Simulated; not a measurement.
# Sb2Te2Dy2, PBE: a self-consistent calculation at fixed positions

Program: an electronic-structure code (development build), plane waves with its own PAW datasets. The cell is a known structure type with other elements put in, then strained and with its atoms displaced. It was generated, and needn't be a real material.

## Input

Lengths are in Å, energies in eV and positions fractional. Keys for the starting density, mixing and convergence are left out.

```yaml
crystal:
  lattice:
    - [4.483565, -0.122619, -0.117436]
    - [-0.122619, 4.356664, 0.036931]
    - [-0.246292, 0.077453, 9.497928]
  atoms:
    - { symbol: Sb, position: [0.01335, 0.00675, 0.003881] }
    - { symbol: Sb, position: [0.52835, 0.473289, 0.999096] }
    - { symbol: Te, position: [0.989764, 0.502673, 0.623616] }
    - { symbol: Te, position: [0.495646, 0.983342, 0.383307] }
    - { symbol: Dy, position: [0.988976, 0.507619, 0.264114] }
    - { symbol: Dy, position: [0.528739, 0.996565, 0.7307] }
kpoints:
  mp_grid: { grid: [4, 4, 2], shift: [0.0, 0.0, 0.5] }
magnetization:
  spin_polarized: false
scf:
  occupations: { method: fermi_dirac }
  lower_state_search: "off"
hamiltonian:
  pseudopotentials: { kind: paw }
  xc: pbe
basis:
  ecutwfc: 420
```

## Result

- Free energy: -48138.3954 eV per cell, -8023.0659 eV per atom (its zero depends on the PAW datasets)
- Energy extrapolated to zero smearing: -48137.6000 eV per cell
- Valence electrons: 102
- k-points at the start of the run: 16
- Spin: not polarised

Electrons near each atom are the smooth valence density's integral over a sphere (radii in Å: Sb 1.40, Te 1.40, Dy 1.40). The spheres may overlap, only waves up to 11 Å⁻¹ are summed, and the values aren't ionic charges.

| Atom | Electrons |
|---|---|
| Sb 1 | 13.07 |
| Sb 2 | 13.08 |
| Te 3 | 14.10 |
| Te 4 | 14.09 |
| Dy 5 | 17.79 |
| Dy 6 | 17.79 |

Long-wave Fourier components of the smooth valence density, as its integral over the cell times exp(-iG·r), in electrons:

| h k l | d, Å | Re | Im |
|---|---|---|---|
| 0 0 1 | 9.487 | 2.24 | 0.15 |
| 0 0 2 | 4.744 | -6.40 | -1.54 |
| 1 0 0 | 4.474 | 0.34 | 5.47 |
| 0 1 0 | 4.351 | 0.10 | 0.18 |
| 1 0 -1 | 4.129 | 3.43 | 14.3 |
| 0 1 1 | 3.977 | 0.42 | 10.0 |
| 1 0 1 | 3.969 | -1.45 | -13.5 |
| 0 1 -1 | 3.934 | -1.72 | -16.8 |
| 1 0 -2 | 3.342 | -2.48 | 13.1 |
| 0 1 2 | 3.230 | 0.23 | 11.1 |
| 1 -1 0 | 3.208 | -27.7 | -2.51 |
| 0 1 -2 | 3.184 | 2.04 | -16.4 |
| 1 0 2 | 3.174 | 0.17 | -17.2 |
| 0 0 3 | 3.163 | 38.8 | -0.94 |

This state isn't known to be the ground state.
